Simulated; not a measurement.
# Os4Hf4, r2SCAN: a self-consistent calculation at fixed positions

Program: an electronic-structure code (development build), plane waves with its own PAW datasets. The cell is a slab in vacuum. It was generated, and needn't be a real material.

## Input

Lengths are in Å, energies in eV and positions fractional. Keys for the starting density, mixing and convergence are left out.

```yaml
crystal:
  lattice:
    - [4.63334, 0.0, 0.0]
    - [0.009882, 3.300874, 0.0]
    - [0.0, 0.0, 24.01321947]
  atoms:
    - { symbol: Os, position: [0.242249, 0.498509, 0.3539717], spin: 2.0 }
    - { symbol: Os, position: [0.754542, 0.500658, 0.4517449], spin: 2.0 }
    - { symbol: Os, position: [0.265309, 0.495155, 0.54961719], spin: 2.0 }
    - { symbol: Os, position: [0.760081, 0.52728, 0.64602831], spin: 2.0 }
    - { symbol: Hf, position: [0.751813, 0.003971, 0.35481003] }
    - { symbol: Hf, position: [0.264001, 0.025471, 0.45305508] }
    - { symbol: Hf, position: [0.747281, 0.014498, 0.54634094] }
    - { symbol: Hf, position: [0.271888, 0.015304, 0.64584585] }
kpoints:
  mp_grid: { grid: [4, 5, 1], shift: [0.5, 0.5, 0.0] }
magnetization:
  spin_polarized: true
scf:
  occupations: { method: fermi_dirac }
hamiltonian:
  pseudopotentials: { kind: paw }
  xc: r2scan
efield:
  axis: 3
  dipole_correction: true
basis:
  ecutwfc: 500
```

## Result

- Free energy: -108522.7829 eV per cell, -13565.3479 eV per atom (its zero depends on the PAW datasets)
- Energy extrapolated to zero smearing: -108522.7089 eV per cell
- Valence electrons: 168
- k-points at the start of the run: 10
- Spin: collinear
- Total spin moment of the cell: about 0.3 μB

Electrons near each atom are the smooth valence density's integral over a sphere (radii in Å: Os 1.40, Hf 1.40). The spheres may overlap, only waves up to 11 Å⁻¹ are summed, and the values aren't ionic charges. The spin moments are the program's own, from other spheres that don't overlap.

| Atom | Electrons | Spin moment, μB |
|---|---|---|
| Os 1 | 14.72 | 0.06 |
| Os 2 | 14.91 | 0.02 |
| Os 3 | 14.90 | 0.02 |
| Os 4 | 14.71 | 0.13 |
| Hf 5 | 23.92 | 0.01 |
| Hf 6 | 24.09 | -0.01 |
| Hf 7 | 24.10 | -0.01 |
| Hf 8 | 23.93 | 0.00 |

Long-wave Fourier components of the smooth valence density, as its integral over the cell times exp(-iG·r), in electrons:

| h k l | d, Å | Re | Im |
|---|---|---|---|
| 0 0 1 | 24.013 | -130 | 0.10 |
| 0 0 2 | 12.007 | 46.3 | -0.01 |
| 0 0 3 | 8.004 | 23.2 | -0.22 |
| 0 0 4 | 6.003 | -36.9 | 0.31 |
| 0 0 5 | 4.803 | 4.13 | -0.09 |
| 1 0 0 | 4.633 | -4.41 | 0.33 |
| 1 0 1 | 4.549 | 12.7 | -2.80 |
| 1 0 -1 | 4.549 | -5.20 | 2.06 |
| 1 0 2 | 4.323 | -9.86 | 3.34 |
| 1 0 -2 | 4.323 | 5.47 | -2.48 |
| 1 0 3 | 4.010 | -5.18 | -1.56 |
| 1 0 -3 | 4.010 | 6.52 | 0.71 |
| 0 0 6 | 4.002 | 30.8 | -0.27 |
| 1 0 4 | 3.668 | 23.6 | -1.03 |

This state isn't known to be the ground state.
